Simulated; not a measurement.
# Co2Au8, PBE: a self-consistent calculation at fixed positions

Program: an electronic-structure code (development build), plane waves with its own PAW datasets. The cell is a known structure type with other elements put in, at an estimated volume. It was generated, and needn't be a real material.

## Input

Lengths are in Å, energies in eV and positions fractional. Keys for the starting density, mixing and convergence are left out.

```yaml
crystal:
  lattice:
    - [6.063428, 0.0, 0.0]
    - [0.0, 7.016259, 0.0]
    - [0.0, 0.0, 3.9717]
  atoms:
    - { symbol: Co, position: [0.0, 0.0, 0.0] }
    - { symbol: Co, position: [0.5, 0.5, 0.5] }
    - { symbol: Au, position: [0.2487, 0.3123, 0.0] }
    - { symbol: Au, position: [0.7513, 0.6877, 0.0] }
    - { symbol: Au, position: [0.7487, 0.1877, 0.5] }
    - { symbol: Au, position: [0.2513, 0.8123, 0.5] }
    - { symbol: Au, position: [0.3411, 0.1263, 0.5] }
    - { symbol: Au, position: [0.6589, 0.8737, 0.5] }
    - { symbol: Au, position: [0.8411, 0.3737, 0.0] }
    - { symbol: Au, position: [0.1589, 0.6263, 0.0] }
kpoints:
  mp_grid: { grid: [3, 3, 5], shift: [0.0, 0.0, 0.5] }
magnetization:
  spin_polarized: false
scf:
  occupations: { method: fermi_dirac }
  lower_state_search: "off"
hamiltonian:
  pseudopotentials: { kind: paw }
  xc: pbe
basis:
  ecutwfc: 420
```

## Result

- Free energy: -115432.6915 eV per cell, -11543.2691 eV per atom (its zero depends on the PAW datasets)
- Energy extrapolated to zero smearing: -115432.4708 eV per cell
- Valence electrons: 186
- k-points at the start of the run: 12
- Spin: not polarised

Electrons near each atom are the smooth valence density's integral over a sphere (radii in Å: Co 1.39, Au 1.40). The spheres may overlap, only waves up to 11 Å⁻¹ are summed, and the values aren't ionic charges.

| Atom | Electrons |
|---|---|
| Co 1 | 16.37 |
| Co 2 | 16.37 |
| Au 3 | 18.44 |
| Au 4 | 18.44 |
| Au 5 | 18.44 |
| Au 6 | 18.44 |
| Au 7 | 18.49 |
| Au 8 | 18.49 |
| Au 9 | 18.49 |
| Au 10 | 18.49 |

Long-wave Fourier components of the smooth valence density, as its integral over the cell times exp(-iG·r), in electrons:

| h k l | d, Å | Re | Im |
|---|---|---|---|
| 1 1 0 | 4.588 | 6.16 | 0.00 |
| 1 -1 0 | 4.588 | 6.16 | 0.00 |
| 0 2 0 | 3.508 | -11.2 | 0.00 |
| 0 1 1 | 3.456 | -29.7 | 0.00 |
| 0 1 -1 | 3.456 | -29.7 | 0.00 |
| 1 0 1 | 3.322 | 54.2 | 0.00 |
| 1 0 -1 | 3.322 | 54.2 | 0.00 |
| 1 2 0 | 3.037 | -6.37 | 0.00 |
| 1 -2 0 | 3.037 | 6.37 | 0.00 |
| 2 0 0 | 3.032 | -41.3 | 0.00 |
| 1 1 1 | 3.003 | -15.2 | 0.00 |
| 1 1 -1 | 3.003 | -15.2 | 0.00 |
| 1 -1 1 | 3.003 | 15.2 | 0.00 |
| 1 -1 -1 | 3.003 | 15.2 | 0.00 |

This state isn't known to be the ground state.
